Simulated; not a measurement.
# Pr2O2Br2, PBE +U with spin-orbit coupling: a self-consistent calculation at fixed positions

Program: an electronic-structure code (development build), plane waves with its own PAW datasets. The cell is a known structure type with other elements put in, at an estimated volume. It was generated, and needn't be a real material.

## Input

Lengths are in Å, energies in eV and positions fractional. Keys for the starting density, mixing and convergence are left out.

```yaml
crystal:
  lattice:
    - [4.111513, 0.0, 0.0]
    - [0.0, 4.111513, 0.0]
    - [0.0, 0.0, 7.299547]
  atoms:
    - { symbol: Pr, position: [0.0, 0.5, 0.164], spin: 2, spin_axis: [1.0, 0.0, 0.0] }
    - { symbol: Pr, position: [0.5, 0.0, 0.836], spin: 2, spin_axis: [1.0, 0.0, 0.0] }
    - { symbol: O, position: [0.0, 0.0, 0.0] }
    - { symbol: O, position: [0.5, 0.5, 0.0] }
    - { symbol: Br, position: [0.0, 0.5, 0.635] }
    - { symbol: Br, position: [0.5, 0.0, 0.365] }
kpoints:
  mp_grid: { grid: [5, 5, 3], shift: [0.5, 0.5, 0.5] }
magnetization:
  noncollinear: true
  spin_orbit: true
scf:
  occupations: { method: fermi_dirac }
hamiltonian:
  pseudopotentials: { kind: paw_fr }
  xc: pbe
  hubbard:
    projectors: all-electron-ortho-atomic
    sites: [{ species: Pr, l: f, u: 7.78, j: 0.49 }]
basis:
  ecutwfc: 420
```

## Result

- Free energy: -20595.5080 eV per cell, -3432.5847 eV per atom (its zero depends on the PAW datasets)
- Energy extrapolated to zero smearing: -20595.5080 eV per cell
- Valence electrons: 52
- k-points at the start of the run: 18
- Spin: spinor wavefunctions, with every site's spin moment under 0.01 μB

Electrons near each atom are the smooth valence density's integral over a sphere (radii in Å: Pr 1.40, O 0.95, Br 1.40). The spheres may overlap, only waves up to 11 Å⁻¹ are summed, and the values aren't ionic charges.

| Atom | Electrons |
|---|---|
| Pr 1 | 10.35 |
| Pr 2 | 10.35 |
| O 3 | 5.71 |
| O 4 | 5.71 |
| Br 5 | 6.14 |
| Br 6 | 6.14 |

Eigenvalues of the Hubbard occupation matrices (spin and orbital together):

- Pr 1 4f: 0.01 0.01 0.01 0.01 0.01 0.01 0.01 0.01 0.01 0.01 0.02 0.02 0.99 0.99
- Pr 2 4f: 0.01 0.01 0.01 0.01 0.01 0.01 0.01 0.01 0.01 0.01 0.02 0.02 0.99 0.99

Long-wave Fourier components of the smooth valence density, as its integral over the cell times exp(-iG·r), in electrons:

| h k l | d, Å | Re | Im |
|---|---|---|---|
| 0 0 1 | 7.300 | 14.8 | 0.00 |
| 0 0 2 | 3.650 | 2.56 | 0.00 |
| 0 1 1 | 3.582 | 0.00 | 6.12 |
| 0 1 -1 | 3.582 | 0.00 | -6.12 |
| 1 0 1 | 3.582 | 0.00 | -6.11 |
| 1 0 -1 | 3.582 | 0.00 | 6.11 |
| 1 1 0 | 2.907 | -7.16 | 0.00 |
| 1 -1 0 | 2.907 | -7.16 | 0.00 |
| 0 1 2 | 2.729 | 0.00 | 13.3 |
| 0 1 -2 | 2.729 | 0.00 | -13.3 |
| 1 0 2 | 2.729 | 0.00 | -13.3 |
| 1 0 -2 | 2.729 | 0.00 | 13.3 |
| 1 1 1 | 2.701 | 6.63 | 0.00 |
| 1 1 -1 | 2.701 | 6.63 | 0.00 |

This state isn't known to be the ground state. An open f shell has many self-consistent states, and a run often ends in a higher one.
